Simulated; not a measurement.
# Si4Ba2, PBE with spin-orbit coupling: a self-consistent calculation at fixed positions

Program: an electronic-structure code (development build), plane waves with its own PAW datasets. The cell is strained, with displaced atoms. It was generated, and needn't be a real material.

## Input

Lengths are in Å, energies in eV and positions fractional. Keys for the starting density, mixing and convergence are left out.

```yaml
crystal:
  lattice:
    - [2.151293, 3.843011, -5.00133]
    - [-2.220557, 3.900131, 0.013484]
    - [2.237661, 3.927136, 5.106797]
  atoms:
    - { symbol: Si, position: [0.437755, 0.331191, 0.923502] }
    - { symbol: Si, position: [0.885742, 0.352804, 0.413327] }
    - { symbol: Si, position: [0.098044, 0.640673, 0.591842] }
    - { symbol: Si, position: [0.610444, 0.630901, 0.103085] }
    - { symbol: Ba, position: [0.993092, 0.044449, 0.999208] }
    - { symbol: Ba, position: [0.483542, 0.002354, 0.507789] }
kpoints:
  mp_grid: { grid: [3, 5, 3], shift: [0.5, 0.0, 0.5] }
magnetization:
  noncollinear: true
  spin_orbit: true
scf:
  occupations: { method: methfessel_paxton, width: 0.0119 }
hamiltonian:
  pseudopotentials: { kind: paw_fr }
  xc: pbe
basis:
  ecutwfc: 420
```

## Result

- Free energy: -14453.1843 eV per cell, -2408.8640 eV per atom (its zero depends on the PAW datasets)
- Energy extrapolated to zero smearing: -14453.1842 eV per cell
- Valence electrons: 36
- k-points at the start of the run: 23
- Spin: spinor wavefunctions, with every site's spin moment under 0.01 μB

Electrons near each atom are the smooth valence density's integral over a sphere (radii in Å: Si 1.40, Ba 1.40). The spheres may overlap, only waves up to 11 Å⁻¹ are summed, and the values aren't ionic charges.

| Atom | Electrons |
|---|---|
| Si 1 | 3.10 |
| Si 2 | 3.21 |
| Si 3 | 3.06 |
| Si 4 | 3.26 |
| Ba 5 | 7.37 |
| Ba 6 | 7.37 |

Long-wave Fourier components of the smooth valence density, as its integral over the cell times exp(-iG·r), in electrons:

| h k l | d, Å | Re | Im |
|---|---|---|---|
| 0 0 1 | 6.173 | -0.03 | 0.06 |
| 1 0 0 | 6.035 | -0.34 | 0.59 |
| 1 0 -1 | 5.053 | 2.65 | 1.26 |
| 0 1 1 | 4.110 | 0.00 | -1.15 |
| 1 1 0 | 4.093 | 0.27 | -1.71 |
| 1 1 1 | 3.892 | 6.12 | -0.87 |
| 0 1 0 | 3.852 | 5.20 | -1.76 |
| 1 0 1 | 3.829 | 6.98 | 0.87 |
| 1 0 -2 | 3.111 | 0.18 | -0.55 |
| 0 1 2 | 3.109 | 9.25 | -1.43 |
| 0 0 2 | 3.087 | 9.09 | -0.49 |
| 1 1 -1 | 3.073 | 9.53 | -0.19 |
| 2 1 0 | 3.058 | 9.27 | -0.02 |
| 2 0 -1 | 3.057 | 0.39 | -1.24 |

This state isn't known to be the ground state.
